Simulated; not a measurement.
# Hg4CoGe2S7, r2SCAN: a self-consistent calculation at fixed positions

Program: an electronic-structure code (development build), plane waves with its own PAW datasets. The cell is a known structure type with other elements put in, then strained and with its atoms displaced. It was generated, and needn't be a real material.

## Input

Lengths are in Å, energies in eV and positions fractional. Keys for the starting density, mixing and convergence are left out.

```yaml
crystal:
  lattice:
    - [0.041324, 5.807642, 0.065746]
    - [6.347714, -2.858441, -0.037248]
    - [1.369742, -0.091689, -8.929298]
  atoms:
    - { symbol: Hg, position: [0.857766, 0.281723, 0.077628] }
    - { symbol: Hg, position: [0.561216, 0.700695, 0.936784] }
    - { symbol: Hg, position: [0.418627, 0.429183, 0.358455] }
    - { symbol: Hg, position: [0.002545, 0.561403, 0.631452] }
    - { symbol: Co, position: [0.693345, 0.993162, 0.501058] }
    - { symbol: Ge, position: [0.162314, 0.858271, 0.202739] }
    - { symbol: Ge, position: [0.310992, 0.13802, 0.77798] }
    - { symbol: S, position: [0.953325, 0.989225, 0.019473] }
    - { symbol: S, position: [0.530058, 0.141561, 0.279207] }
    - { symbol: S, position: [0.38986, 0.869426, 0.712347] }
    - { symbol: S, position: [0.239269, 0.572822, 0.142079] }
    - { symbol: S, position: [0.66579, 0.438116, 0.857672] }
    - { symbol: S, position: [0.840597, 0.730287, 0.428063] }
    - { symbol: S, position: [0.124562, 0.298926, 0.574723] }
kpoints:
  mp_grid: { grid: [4, 3, 2], shift: [0.5, 0.5, 0.5] }
magnetization:
  spin_polarized: false
scf:
  occupations: { method: cold, width: 0.0141 }
  lower_state_search: "off"
hamiltonian:
  pseudopotentials: { kind: paw }
  xc: r2scan
basis:
  ecutwfc: 500
```

## Result

- Free energy: -75387.6191 eV per cell, -5384.8299 eV per atom (its zero depends on the PAW datasets)
- Energy extrapolated to zero smearing: -75387.6188 eV per cell
- Valence electrons: 167
- k-points at the start of the run: 12
- Spin: not polarised

Electrons near each atom are the smooth valence density's integral over a sphere (radii in Å: Hg 1.40, Co 1.39, Ge 1.40, S 1.32). The spheres may overlap, only waves up to 11 Å⁻¹ are summed, and the values aren't ionic charges.

| Atom | Electrons |
|---|---|
| Hg 1 | 18.70 |
| Hg 2 | 18.72 |
| Hg 3 | 18.67 |
| Hg 4 | 18.70 |
| Co 5 | 16.16 |
| Ge 6 | 12.87 |
| Ge 7 | 12.81 |
| S 8 | 5.39 |
| S 9 | 5.39 |
| S 10 | 5.41 |
| S 11 | 5.50 |
| S 12 | 5.43 |
| S 13 | 5.32 |
| S 14 | 5.43 |

Long-wave Fourier components of the smooth valence density, as its integral over the cell times exp(-iG·r), in electrons:

| h k l | d, Å | Re | Im |
|---|---|---|---|
| 0 0 1 | 8.927 | -0.66 | -2.45 |
| 0 1 0 | 6.293 | -9.25 | 0.05 |
| 0 1 1 | 5.558 | -5.57 | 0.63 |
| 1 0 0 | 5.308 | -6.33 | 3.15 |
| 1 -1 0 | 5.237 | -5.68 | 7.46 |
| 0 1 -1 | 4.810 | 6.35 | 1.38 |
| 1 -1 -1 | 4.692 | -2.14 | 5.97 |
| 1 0 1 | 4.652 | -2.06 | 5.07 |
| 1 0 -1 | 4.477 | -0.10 | 2.78 |
| 0 0 2 | 4.463 | 9.58 | -6.16 |
| 1 -1 1 | 4.360 | 4.77 | -1.57 |
| 0 1 2 | 3.935 | -2.72 | 2.11 |
| 1 -1 -2 | 3.547 | 1.96 | -5.92 |
| 1 0 2 | 3.492 | 2.12 | -6.85 |

This state isn't known to be the ground state.
